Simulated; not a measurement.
# BaGd2CoO5, PBE: a self-consistent calculation at fixed positions

Program: an electronic-structure code (development build), plane waves with its own PAW datasets. The cell is strained, with displaced atoms. It was generated, and needn't be a real material.

## Input

Lengths are in Å, energies in eV and positions fractional. Keys for the starting density, mixing and convergence are left out.

```yaml
crystal:
  lattice:
    - [-0.001312, 5.863469, 0.000159]
    - [3.76845, -0.000844, 0.0001]
    - [1.883415, 2.931155, -5.809118]
  atoms:
    - { symbol: Ba, position: [0.996884, 0.970806, 0.013284] }
    - { symbol: Gd, position: [0.669875, 0.246526, 0.59767] }
    - { symbol: Gd, position: [0.291688, 0.789454, 0.4089] }
    - { symbol: Co, position: [0.505806, 0.485289, 0.999279] }
    - { symbol: O, position: [0.536905, 0.981088, 0.977066] }
    - { symbol: O, position: [0.12125, 0.359228, 0.267202] }
    - { symbol: O, position: [0.600811, 0.361007, 0.289016] }
    - { symbol: O, position: [0.910905, 0.66805, 0.682342] }
    - { symbol: O, position: [0.428214, 0.682264, 0.677982] }
kpoints:
  mp_grid: { grid: [4, 5, 3], shift: [0.5, 0.0, 0.0] }
magnetization:
  spin_polarized: false
scf:
  occupations: { method: fermi_dirac }
  lower_state_search: "off"
hamiltonian:
  pseudopotentials: { kind: paw }
  xc: pbe
basis:
  ecutwfc: 420
```

## Result

- Free energy: -32572.8496 eV per cell, -3619.2055 eV per atom (its zero depends on the PAW datasets)
- Energy extrapolated to zero smearing: -32572.0407 eV per cell
- Valence electrons: 93
- k-points at the start of the run: 30
- Spin: not polarised

Electrons near each atom are the smooth valence density's integral over a sphere (radii in Å: Ba 1.40, Gd 1.40, Co 1.39, O 0.95). The spheres may overlap, only waves up to 11 Å⁻¹ are summed, and the values aren't ionic charges.

| Atom | Electrons |
|---|---|
| Ba 1 | 7.36 |
| Gd 2 | 16.05 |
| Gd 3 | 16.02 |
| Co 4 | 16.99 |
| O 5 | 5.74 |
| O 6 | 5.60 |
| O 7 | 5.64 |
| O 8 | 5.61 |
| O 9 | 5.67 |

Long-wave Fourier components of the smooth valence density, as its integral over the cell times exp(-iG·r), in electrons:

| h k l | d, Å | Re | Im |
|---|---|---|---|
| 0 0 1 | 5.809 | -3.70 | -0.09 |
| 1 0 0 | 5.235 | -25.4 | 0.65 |
| 1 0 1 | 5.234 | -20.3 | -0.46 |
| 0 1 0 | 3.585 | -11.8 | 1.01 |
| 0 1 1 | 3.585 | -6.18 | -1.28 |
| 1 0 -1 | 3.232 | 6.72 | 4.68 |
| 1 0 2 | 3.232 | 1.94 | 0.37 |
| 1 -1 0 | 3.171 | -8.06 | -5.62 |
| 1 1 1 | 3.170 | -9.49 | 1.29 |
| 2 0 1 | 2.932 | 21.9 | 3.19 |
| 0 0 2 | 2.905 | 13.5 | -3.28 |
| 1 -1 1 | 2.783 | 28.8 | 2.54 |
| 1 -1 -1 | 2.783 | 23.6 | 4.50 |
| 1 1 0 | 2.782 | 27.3 | 1.69 |

This state isn't known to be the ground state.
